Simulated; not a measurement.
# Cr2N, LDA +U with spin-orbit coupling: a self-consistent calculation at fixed positions

Program: an electronic-structure code (development build), plane waves with its own PAW datasets. The cell is a crystal's, with a point defect. It was generated, and needn't be a real material.

## Input

Lengths are in Å, energies in eV and positions fractional. Keys for the starting density, mixing and convergence are left out.

```yaml
crystal:
  lattice:
    - [-2.149196, 0.001784, 2.153206]
    - [2.108128, 0.004034, 2.112137]
    - [0.00225, 4.270945, 0.005818]
  atoms:
    - { symbol: Cr, position: [0.991456, 0.994245, 0.005827], spin: 3, spin_axis: [0.00053, 1.0, 0.00136] }
    - { symbol: Cr, position: [0.515964, 0.5011, 0.506697], spin: 3, spin_axis: [0.00053, 1.0, 0.00136] }
    - { symbol: "N", position: [0.504052, 0.491152, 0.004658] }
kpoints:
  mp_grid: { grid: [6, 6, 4], shift: [0.0, 0.5, 0.5] }
magnetization:
  noncollinear: true
  spin_orbit: true
scf:
  occupations: { method: fermi_dirac, width: 0.018 }
hamiltonian:
  pseudopotentials: { kind: paw_fr }
  xc: lda
  hubbard:
    projectors: all-electron-ortho-atomic
    sites: [{ species: Cr, l: d, u_eff: 4.01 }]
basis:
  ecutwfc: 420
```

## Result

- Free energy: -7015.0873 eV per cell, -2338.3624 eV per atom (its zero depends on the PAW datasets)
- Energy extrapolated to zero smearing: -7015.0868 eV per cell
- Valence electrons: 33
- k-points at the start of the run: 144
- Spin: spinor wavefunctions
- Total spin moment of the cell: about (0.0, -0.6, 0.0) μB

Electrons near each atom are the smooth valence density's integral over a sphere (radii in Å: Cr 1.40, N 1.02). The spheres may overlap, only waves up to 11 Å⁻¹ are summed, and the values aren't ionic charges. The spin moments are the program's own, under a smooth weight round each atom that overlaps its neighbours', so an atom can show some of a neighbour's spin and they needn't add up to the total.

| Atom | Electrons | Spin moment (x, y, z), μB |
|---|---|---|
| Cr 1 | 13.47 | -0.04, 3.02, 0.01 |
| Cr 2 | 13.21 | 0.05, -3.34, -0.01 |
| N 3 | 4.93 | 0.00, 0.12, 0.00 |

Eigenvalues of the Hubbard occupation matrices (spin and orbital together):

- Cr 1 3d: 0.07 0.07 0.09 0.11 0.24 0.35 0.87 0.97 0.97 0.99
- Cr 2 3d: 0.01 0.03 0.07 0.07 0.22 0.53 0.96 0.98 0.98 0.98

Long-wave Fourier components of the smooth valence density, as its integral over the cell times exp(-iG·r), in electrons:

| h k l | d, Å | Re | Im |
|---|---|---|---|
| 0 0 1 | 4.271 | 4.19 | -0.06 |
| 1 0 0 | 3.042 | -3.45 | 1.56 |
| 0 1 0 | 2.984 | -3.42 | 0.21 |
| 1 0 1 | 2.479 | 13.4 | -0.86 |
| 1 0 -1 | 2.477 | 13.4 | 0.25 |
| 0 1 1 | 2.449 | 13.3 | -0.48 |
| 0 1 -1 | 2.443 | 13.3 | 0.63 |
| 0 0 2 | 2.135 | 16.5 | -1.25 |
| 1 1 0 | 2.132 | 16.5 | -0.05 |
| 1 -1 0 | 2.128 | 16.5 | -0.72 |
| 1 1 1 | 1.910 | 1.88 | 1.29 |
| 1 -1 -1 | 1.906 | 1.81 | 0.57 |
| 1 1 -1 | 1.906 | 1.77 | 1.32 |
| 1 -1 1 | 1.904 | 1.86 | 0.53 |

This state isn't known to be the ground state.
